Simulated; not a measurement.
# Li2SnAu, r2SCAN: a self-consistent calculation at fixed positions

Program: an electronic-structure code (development build), plane waves with its own PAW datasets. The cell is a known structure type with other elements put in, then strained and with its atoms displaced. It was generated, and needn't be a real material.

## Input

Lengths are in Å, energies in eV and positions fractional. Keys for the starting density, mixing and convergence are left out.

```yaml
crystal:
  lattice:
    - [-0.004125, 3.236503, 3.253644]
    - [3.247276, -0.00908, 3.258598]
    - [3.232433, 3.226615, 0.005763]
  atoms:
    - { symbol: Li, position: [0.2441, 0.232482, 0.247237] }
    - { symbol: Li, position: [0.584788, 0.482428, 0.517133] }
    - { symbol: Sn, position: [0.996954, 0.980304, 0.95817] }
    - { symbol: Au, position: [0.682122, 0.791908, 0.755267] }
kpoints:
  mp_grid: { grid: [5, 5, 5], shift: [0.0, 0.5, 0.5] }
magnetization:
  spin_polarized: false
scf:
  occupations: { method: fermi_dirac }
  lower_state_search: "off"
hamiltonian:
  pseudopotentials: { kind: paw }
  xc: r2scan
basis:
  ecutwfc: 500
```

## Result

- Free energy: -19614.0648 eV per cell, -4903.5162 eV per atom (its zero depends on the PAW datasets)
- Energy extrapolated to zero smearing: -19614.0478 eV per cell
- Valence electrons: 39
- k-points at the start of the run: 63
- Spin: not polarised

Electrons near each atom are the smooth valence density's integral over a sphere (radii in Å: Li 1.40, Sn 1.40, Au 1.40). The spheres may overlap, only waves up to 11 Å⁻¹ are summed, and the values aren't ionic charges.

| Atom | Electrons |
|---|---|
| Li 1 | 2.74 |
| Li 2 | 2.89 |
| Sn 3 | 12.40 |
| Au 4 | 17.98 |

Long-wave Fourier components of the smooth valence density, as the integral over the cell of the density times exp(-iG·r), in electrons:

| h k l | d, Å | Re | Im |
|---|---|---|---|
| 0 1 0 | 3.757 | 11.4 | 12.3 |
| 1 0 0 | 3.749 | 2.18 | 11.8 |
| 1 1 1 | 3.743 | 8.54 | -6.79 |
| 0 0 1 | 3.734 | 7.71 | 14.5 |
| 1 1 0 | 3.253 | -3.88 | -1.89 |
| 0 1 1 | 3.242 | -3.86 | 6.70 |
| 1 0 1 | 3.236 | -3.57 | -3.64 |
| 1 2 1 | 2.300 | 16.9 | 1.76 |
| 1 -1 0 | 2.297 | 15.6 | 3.80 |
| 2 1 1 | 2.295 | 15.2 | 6.04 |
| 0 1 -1 | 2.294 | 17.6 | -2.34 |
| 1 0 -1 | 2.293 | 16.7 | 1.72 |
| 1 1 2 | 2.284 | 16.1 | 3.97 |
| 1 2 0 | 1.963 | 2.46 | -3.52 |

This state isn't known to be the ground state.
